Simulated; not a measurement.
# O8As4Rb4, r2SCAN: a self-consistent calculation at fixed positions

Program: an electronic-structure code (development build), plane waves with its own PAW datasets. The cell is strained, with displaced atoms. It was generated, and needn't be a real material.

## Input

Lengths are in Å, energies in eV and positions fractional. Keys for the starting density, mixing and convergence are left out.

```yaml
crystal:
  lattice:
    - [7.446447, -0.020832, -0.061638]
    - [-0.022131, 7.848791, 0.069336]
    - [-0.045707, 0.048397, 5.31315]
  atoms:
    - { symbol: O, position: [0.272863, 0.051443, 0.253047] }
    - { symbol: O, position: [0.731419, 0.95499, 0.762132] }
    - { symbol: O, position: [0.27502, 0.466205, 0.736174] }
    - { symbol: O, position: [0.71746, 0.550458, 0.247923] }
    - { symbol: As, position: [0.151743, 0.863715, 0.255031] }
    - { symbol: As, position: [0.843555, 0.133885, 0.752795] }
    - { symbol: As, position: [0.162215, 0.629906, 0.734783] }
    - { symbol: As, position: [0.854873, 0.36971, 0.235496] }
    - { symbol: Rb, position: [0.346984, 0.401781, 0.258507] }
    - { symbol: Rb, position: [0.642441, 0.592349, 0.745908] }
    - { symbol: Rb, position: [0.35891, 0.104289, 0.752148] }
    - { symbol: Rb, position: [0.636938, 0.898766, 0.241633] }
    - { symbol: O, position: [0.28475, 0.743415, 0.01525] }
    - { symbol: O, position: [0.727984, 0.258741, 0.495903] }
    - { symbol: O, position: [0.729426, 0.258216, 0.001304] }
    - { symbol: O, position: [0.259259, 0.741563, 0.506934] }
kpoints:
  mp_grid: { grid: [3, 3, 4], shift: [0.0, 0.5, 0.5] }
magnetization:
  spin_polarized: false
scf:
  occupations: { method: fermi_dirac, width: 0.0748 }
  lower_state_search: "off"
hamiltonian:
  pseudopotentials: { kind: paw }
  xc: r2scan
basis:
  ecutwfc: 500
```

## Result

- Free energy: -37122.9610 eV per cell, -2320.1851 eV per atom (its zero depends on the PAW datasets)
- Energy extrapolated to zero smearing: -37122.9610 eV per cell
- Valence electrons: 144
- k-points at the start of the run: 18
- Spin: not polarised

Electrons near each atom are the smooth valence density's integral over a sphere (radii in Å: O 0.95, As 1.40, Rb 1.40). The spheres may overlap, only waves up to 11 Å⁻¹ are summed, and the values aren't ionic charges.

| Atom | Electrons |
|---|---|
| O 1 | 5.75 |
| O 2 | 5.84 |
| O 3 | 6.00 |
| O 4 | 5.73 |
| As 5 | 15.10 |
| As 6 | 15.39 |
| As 7 | 16.32 |
| As 8 | 15.08 |
| Rb 9 | 7.50 |
| Rb 10 | 7.50 |
| Rb 11 | 7.49 |
| Rb 12 | 7.50 |
| O 13 | 5.71 |
| O 14 | 5.74 |
| O 15 | 5.80 |
| O 16 | 5.95 |

Long-wave Fourier components of the smooth valence density, as the integral over the cell of the density times exp(-iG·r), in electrons:

| h k l | d, Å | Re | Im |
|---|---|---|---|
| 0 1 0 | 7.848 | -2.40 | 0.17 |
| 1 0 0 | 7.446 | 5.41 | -0.99 |
| 1 -1 0 | 5.416 | -34.2 | 1.81 |
| 1 1 0 | 5.387 | 34.4 | 0.32 |
| 0 0 1 | 5.312 | -0.36 | -0.52 |
| 0 1 1 | 4.436 | 2.14 | -1.64 |
| 0 1 -1 | 4.363 | 0.69 | -1.31 |
| 1 0 -1 | 4.359 | -0.04 | 4.64 |
| 1 0 1 | 4.290 | -1.46 | 2.76 |
| 0 2 0 | 3.924 | -0.27 | -1.21 |
| 1 -1 -1 | 3.840 | 29.9 | 1.29 |
| 1 1 1 | 3.783 | -31.7 | -1.19 |
| 1 1 -1 | 3.782 | 30.1 | -4.88 |
| 1 -1 1 | 3.747 | -30.4 | 1.12 |

This state isn't known to be the ground state.
